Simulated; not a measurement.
# Co2Cl2, HSE06: a self-consistent calculation at fixed positions

Program: an electronic-structure code (development build), plane waves with its own PAW datasets. The cell is a known structure type with other elements put in, at an estimated volume. It was generated, and needn't be a real material.

## Input

Lengths are in Å, energies in eV and positions fractional. Keys for the starting density, mixing and convergence are left out.

```yaml
crystal:
  lattice:
    - [3.87532907, 0.0, 0.0]
    - [-1.93766503, 3.35613739, 0.0]
    - [0.0, 0.0, 5.05580191]
  atoms:
    - { symbol: Co, position: [0.0, 0.0, 0.0], spin: 3.0 }
    - { symbol: Co, position: [0.0, 0.0, 0.5], spin: -3.0 }
    - { symbol: Cl, position: [0.3333, 0.6667, 0.25] }
    - { symbol: Cl, position: [0.6666, 0.3333, 0.75] }
kpoints:
  mp_grid: { grid: [5, 5, 4], shift: [0, 0, 0] }
magnetization:
  spin_polarized: true
scf:
  occupations: { method: fermi_dirac }
hamiltonian:
  pseudopotentials: { kind: paw }
  xc: hse06
basis:
  ecutwfc: 420
```

## Result

- Free energy: -12411.0548 eV per cell, -3102.7637 eV per atom (its zero depends on the PAW datasets)
- Energy extrapolated to zero smearing: -12411.0548 eV per cell
- Valence electrons: 48
- k-points at the start of the run: 33
- Spin: collinear
- Total spin moment of the cell: about 0.0 μB

Electrons near each atom are the smooth valence density's integral over a sphere (radii in Å: Co 1.39, Cl 1.28). The spheres may overlap, only waves up to 11 Å⁻¹ are summed, and the values aren't ionic charges. The spin moments are the program's own, from other spheres that don't overlap.

| Atom | Electrons | Spin moment, μB |
|---|---|---|
| Co 1 | 16.25 | 1.93 |
| Co 2 | 16.25 | -1.93 |
| Cl 3 | 6.31 | 0.00 |
| Cl 4 | 6.31 | 0.00 |

Long-wave Fourier components of the smooth valence density, as its integral over the cell times exp(-iG·r), in electrons:

| h k l | d, Å | Re | Im |
|---|---|---|---|
| 0 1 0 | 3.356 | 22.6 | 0.00 |
| 1 -1 0 | 3.356 | 22.6 | 0.00 |
| 1 0 0 | 3.356 | 22.6 | 0.00 |
| 0 1 1 | 2.796 | 5.41 | 0.00 |
| 0 1 -1 | 2.796 | -5.41 | 0.00 |
| 1 -1 1 | 2.796 | 5.41 | 0.00 |
| 1 -1 -1 | 2.796 | -5.41 | 0.00 |
| 1 0 1 | 2.796 | -5.41 | 0.00 |
| 1 0 -1 | 2.796 | 5.41 | 0.00 |
| 0 0 2 | 2.528 | 17.7 | 0.00 |
| 0 1 2 | 2.019 | 20.9 | 0.00 |
| 0 1 -2 | 2.019 | 20.9 | 0.00 |
| 1 0 2 | 2.019 | 20.9 | 0.00 |
| 1 0 -2 | 2.019 | 20.9 | 0.00 |

This state isn't known to be the ground state.
